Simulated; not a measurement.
# P2Fe2Se6In2Si2O7, r2SCAN +U: a self-consistent calculation at fixed positions

Program: an electronic-structure code (development build), plane waves with its own PAW datasets. The cell is a stack of two films. It was generated, and needn't be a real material.

## Input

Lengths are in Å, energies in eV and positions fractional. Keys for the starting density, mixing and convergence are left out.

```yaml
crystal:
  lattice:
    - [6.651203, -0.212083, -0.165756]
    - [1.838382, -5.292619, 0.114549]
    - [-0.281513, -0.331645, 11.141002]
  atoms:
    - { symbol: P, position: [0.009636, 0.63897, 0.144773] }
    - { symbol: Fe, position: [0.727124, 0.229029, 0.330234] }
    - { symbol: Fe, position: [0.677275, 0.777797, 0.518589] }
    - { symbol: Se, position: [0.053625, 0.246051, 0.161721] }
    - { symbol: Se, position: [0.002555, 0.822397, 0.393077] }
    - { symbol: Se, position: [0.923567, 0.341155, 0.547013] }
    - { symbol: P, position: [0.650784, 0.777119, 0.070049] }
    - { symbol: Se, position: [0.566403, 0.154847, 0.062195] }
    - { symbol: Se, position: [0.433641, 0.230801, 0.466623] }
    - { symbol: Se, position: [0.474041, 0.703361, 0.254587] }
    - { symbol: In, position: [0.024364, 0.012056, 0.856853] }
    - { symbol: In, position: [0.538304, 0.923116, 0.701607] }
    - { symbol: Si, position: [0.073961, 0.505396, 0.675908] }
    - { symbol: Si, position: [0.456469, 0.414051, 0.850514] }
    - { symbol: O, position: [0.622529, 0.555401, 0.946128] }
    - { symbol: O, position: [0.192309, 0.22105, 0.720639] }
    - { symbol: O, position: [0.34041, 0.741024, 0.803521] }
    - { symbol: O, position: [0.986638, 0.901297, 0.985941] }
    - { symbol: O, position: [0.700677, 0.215111, 0.833856] }
    - { symbol: O, position: [0.258373, 0.269923, 0.924263] }
    - { symbol: O, position: [0.861312, 0.718561, 0.748769] }
kpoints:
  mp_grid: { grid: [3, 4, 2], shift: [0.5, 0.0, 0.0] }
magnetization:
  spin_polarized: false
scf:
  occupations: { method: gaussian, width: 0.0385 }
  lower_state_search: "off"
hamiltonian:
  pseudopotentials: { kind: paw }
  xc: r2scan
  hubbard:
    projectors: all-electron-ortho-atomic
    sites: [{ species: Fe, l: d, u_eff: 6.92 }]
basis:
  ecutwfc: 500
```

## Result

- Free energy: -59817.3771 eV per cell, -2848.4465 eV per atom (its zero depends on the PAW datasets)
- Energy extrapolated to zero smearing: -59817.3742 eV per cell
- Valence electrons: 214
- k-points at the start of the run: 14
- Spin: not polarised

Electrons near each atom are the smooth valence density's integral over a sphere (radii in Å: P 1.39, Fe 1.40, Se 1.40, In 1.40, Si 1.40, O 0.95). The spheres may overlap, only waves up to 11 Å⁻¹ are summed, and the values aren't ionic charges.

| Atom | Electrons |
|---|---|
| P 1 | 4.43 |
| Fe 2 | 15.09 |
| Fe 3 | 15.39 |
| Se 4 | 15.04 |
| Se 5 | 14.87 |
| Se 6 | 15.23 |
| P 7 | 4.99 |
| Se 8 | 15.22 |
| Se 9 | 14.92 |
| Se 10 | 14.84 |
| In 11 | 12.46 |
| In 12 | 11.43 |
| Si 13 | 5.24 |
| Si 14 | 5.00 |
| O 15 | 5.62 |
| O 16 | 5.85 |
| O 17 | 5.71 |
| O 18 | 5.91 |
| O 19 | 5.81 |
| O 20 | 5.49 |
| O 21 | 5.73 |

Eigenvalues of the Hubbard occupation matrices (for one spin):

- Fe 2 3d: 0.04 0.22 0.98 0.99 1.00
- Fe 3 3d: 0.04 0.33 0.96 0.99 0.99

Long-wave Fourier components of the smooth valence density, as its integral over the cell times exp(-iG·r), in electrons:

| h k l | d, Å | Re | Im |
|---|---|---|---|
| 0 0 1 | 11.115 | -11.1 | -5.35 |
| 1 0 0 | 6.203 | -4.28 | 27.0 |
| 1 0 -1 | 5.580 | -7.55 | -17.9 |
| 0 0 2 | 5.557 | 7.10 | 12.3 |
| 1 0 1 | 5.266 | 5.85 | -12.0 |
| 0 1 0 | 5.224 | 21.5 | -16.4 |
| 1 1 0 | 4.974 | -6.94 | -2.97 |
| 0 1 1 | 4.845 | 0.01 | -1.60 |
| 0 1 -1 | 4.619 | 13.7 | -14.4 |
| 1 1 1 | 4.548 | 22.5 | -17.8 |
| 1 1 -1 | 4.533 | 14.5 | 19.2 |
| 1 0 -2 | 4.287 | -0.86 | 12.7 |
| 1 0 2 | 4.006 | -0.77 | 16.6 |
| 0 1 2 | 3.930 | -7.46 | -6.33 |

This state isn't known to be the ground state.
